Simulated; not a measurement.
# RuSr2H6, PBEsol: a self-consistent calculation at fixed positions

Program: an electronic-structure code (development build), plane waves with its own PAW datasets. The cell is strained, with displaced atoms. It was generated, and needn't be a real material.

## Input

Lengths are in Å, energies in eV and positions fractional. Keys for the starting density, mixing and convergence are left out.

```yaml
crystal:
  lattice:
    - [-0.016543, 3.902821, 3.968576]
    - [3.921872, 0.00752, 3.944512]
    - [3.937936, 3.894822, -0.008544]
  atoms:
    - { symbol: Ru, position: [0.982417, 0.011886, 0.007589] }
    - { symbol: Sr, position: [0.251305, 0.259563, 0.246531] }
    - { symbol: Sr, position: [0.76621, 0.738402, 0.748184] }
    - { symbol: H, position: [0.777186, 0.233684, 0.206798] }
    - { symbol: H, position: [0.226382, 0.770721, 0.212352] }
    - { symbol: H, position: [0.205907, 0.795282, 0.775695] }
    - { symbol: H, position: [0.773102, 0.21906, 0.788685] }
    - { symbol: H, position: [0.223975, 0.2153, 0.780222] }
    - { symbol: H, position: [0.765735, 0.768295, 0.238138] }
kpoints:
  mp_grid: { grid: [4, 4, 4], shift: [0.5, 0.0, 0.0] }
magnetization:
  spin_polarized: false
scf:
  occupations: { method: gaussian, width: 0.0503 }
  lower_state_search: "off"
hamiltonian:
  pseudopotentials: { kind: paw }
  xc: pbesol
basis:
  ecutwfc: 420
```

## Result

- Free energy: -12899.9799 eV per cell, -1433.3311 eV per atom (its zero depends on the PAW datasets)
- Energy extrapolated to zero smearing: -12899.9799 eV per cell
- Valence electrons: 42
- k-points at the start of the run: 32
- Spin: not polarised

Electrons near each atom are the smooth valence density's integral over a sphere (radii in Å: Ru 1.40, Sr 1.40, H 0.66). The spheres may overlap, only waves up to 11 Å⁻¹ are summed, and the values aren't ionic charges.

| Atom | Electrons |
|---|---|
| Ru 1 | 15.54 |
| Sr 2 | 7.98 |
| Sr 3 | 7.99 |
| H 4 | 0.69 |
| H 5 | 0.65 |
| H 6 | 0.65 |
| H 7 | 0.68 |
| H 8 | 0.64 |
| H 9 | 0.63 |

Long-wave Fourier components of the smooth valence density, as its integral over the cell times exp(-iG·r), in electrons:

| h k l | d, Å | Re | Im |
|---|---|---|---|
| 1 0 0 | 4.558 | 14.3 | 1.43 |
| 0 0 1 | 4.545 | 13.9 | -0.62 |
| 1 1 1 | 4.533 | 14.0 | -0.13 |
| 0 1 0 | 4.521 | 12.8 | -0.96 |
| 1 1 0 | 3.961 | 1.52 | 0.88 |
| 0 1 1 | 3.938 | 1.50 | -1.68 |
| 1 0 1 | 3.895 | 1.55 | 1.36 |
| 1 0 -1 | 2.804 | 16.2 | 0.70 |
| 2 1 1 | 2.783 | 16.1 | 0.12 |
| 1 2 1 | 2.781 | 16.1 | -0.93 |
| 0 1 -1 | 2.772 | 16.0 | -0.70 |
| 1 -1 0 | 2.769 | 15.8 | 0.98 |
| 1 1 2 | 2.769 | 16.1 | -0.81 |
| 2 1 0 | 2.392 | 7.03 | 1.05 |

This state isn't known to be the ground state.
